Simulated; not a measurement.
# SnH6K2F6, a composed functional: a self-consistent calculation at fixed positions

Program: an electronic-structure code (development build), plane waves with its own PAW datasets. The cell is a known structure type with other elements put in, at an estimated volume. It was generated, and needn't be a real material.

## Input

Lengths are in Å, energies in eV and positions fractional. Keys for the starting density, mixing and convergence are left out.

```yaml
crystal:
  lattice:
    - [3.342926, 1.930035, 4.365583]
    - [-3.342926, 1.930035, 4.365583]
    - [0.0, -3.860081, 4.365583]
  atoms:
    - { symbol: Sn, position: [0.0, 0.0, 0.0] }
    - { symbol: H, position: [0.23731, 0.359005, 0.797866] }
    - { symbol: H, position: [0.797866, 0.23731, 0.359005] }
    - { symbol: H, position: [0.359005, 0.797866, 0.23731] }
    - { symbol: H, position: [0.76269, 0.640995, 0.202134] }
    - { symbol: H, position: [0.202134, 0.76269, 0.640995] }
    - { symbol: H, position: [0.640995, 0.202134, 0.76269] }
    - { symbol: K, position: [0.28715, 0.28715, 0.28715] }
    - { symbol: K, position: [0.71285, 0.71285, 0.71285] }
    - { symbol: F, position: [0.296, 0.1778, 0.7986] }
    - { symbol: F, position: [0.7986, 0.296, 0.1778] }
    - { symbol: F, position: [0.1778, 0.7986, 0.296] }
    - { symbol: F, position: [0.704, 0.8222, 0.2014] }
    - { symbol: F, position: [0.2014, 0.704, 0.8222] }
    - { symbol: F, position: [0.8222, 0.2014, 0.704] }
kpoints:
  mp_grid: { grid: [4, 4, 4], shift: [0.0, 0.0, 0.0] }
magnetization:
  spin_polarized: false
scf:
  occupations: { method: tetrahedron }
  lower_state_search: "off"
hamiltonian:
  pseudopotentials: { kind: paw }
  xc: { exchange: r2scan, correlation: pbesol }
basis:
  ecutwfc: 500
```

## Result

- Free energy: -14092.0533 eV per cell, -939.4702 eV per atom (its zero depends on the PAW datasets)
- Valence electrons: 80
- k-points at the start of the run: 14
- Spin: not polarised

Electrons near each atom are the smooth valence density's integral over a sphere (radii in Å: Sn 1.40, H 0.66, K 1.40, F 0.96). The spheres may overlap, only waves up to 11 Å⁻¹ are summed, and the values aren't ionic charges.

| Atom | Electrons |
|---|---|
| Sn 1 | 12.69 |
| H 2 | 0.97 |
| H 3 | 0.97 |
| H 4 | 0.97 |
| H 5 | 0.97 |
| H 6 | 0.97 |
| H 7 | 0.97 |
| K 8 | 7.88 |
| K 9 | 7.88 |
| F 10 | 6.89 |
| F 11 | 6.89 |
| F 12 | 6.89 |
| F 13 | 6.89 |
| F 14 | 6.89 |
| F 15 | 6.89 |

Long-wave Fourier components of the smooth valence density, as its integral over the cell times exp(-iG·r), in electrons:

| h k l | d, Å | Re | Im |
|---|---|---|---|
| 0 0 1 | 5.296 | 13.4 | 0.00 |
| 1 0 0 | 5.296 | 13.4 | 0.00 |
| 0 1 0 | 5.296 | 13.4 | 0.00 |
| 1 1 1 | 4.366 | 10.1 | 0.00 |
| 1 0 1 | 4.338 | 10.1 | 0.00 |
| 0 1 1 | 4.338 | 10.1 | 0.00 |
| 1 1 0 | 4.338 | 10.1 | 0.00 |
| 1 -1 0 | 3.343 | 7.33 | 0.00 |
| 0 1 -1 | 3.343 | 7.33 | 0.00 |
| 1 0 -1 | 3.343 | 7.33 | 0.00 |
| 1 1 2 | 2.850 | 3.18 | 0.00 |
| 2 1 1 | 2.850 | 3.18 | 0.00 |
| 1 2 1 | 2.850 | 3.18 | 0.00 |
| 1 1 -1 | 2.827 | 6.13 | 0.00 |

This state isn't known to be the ground state.
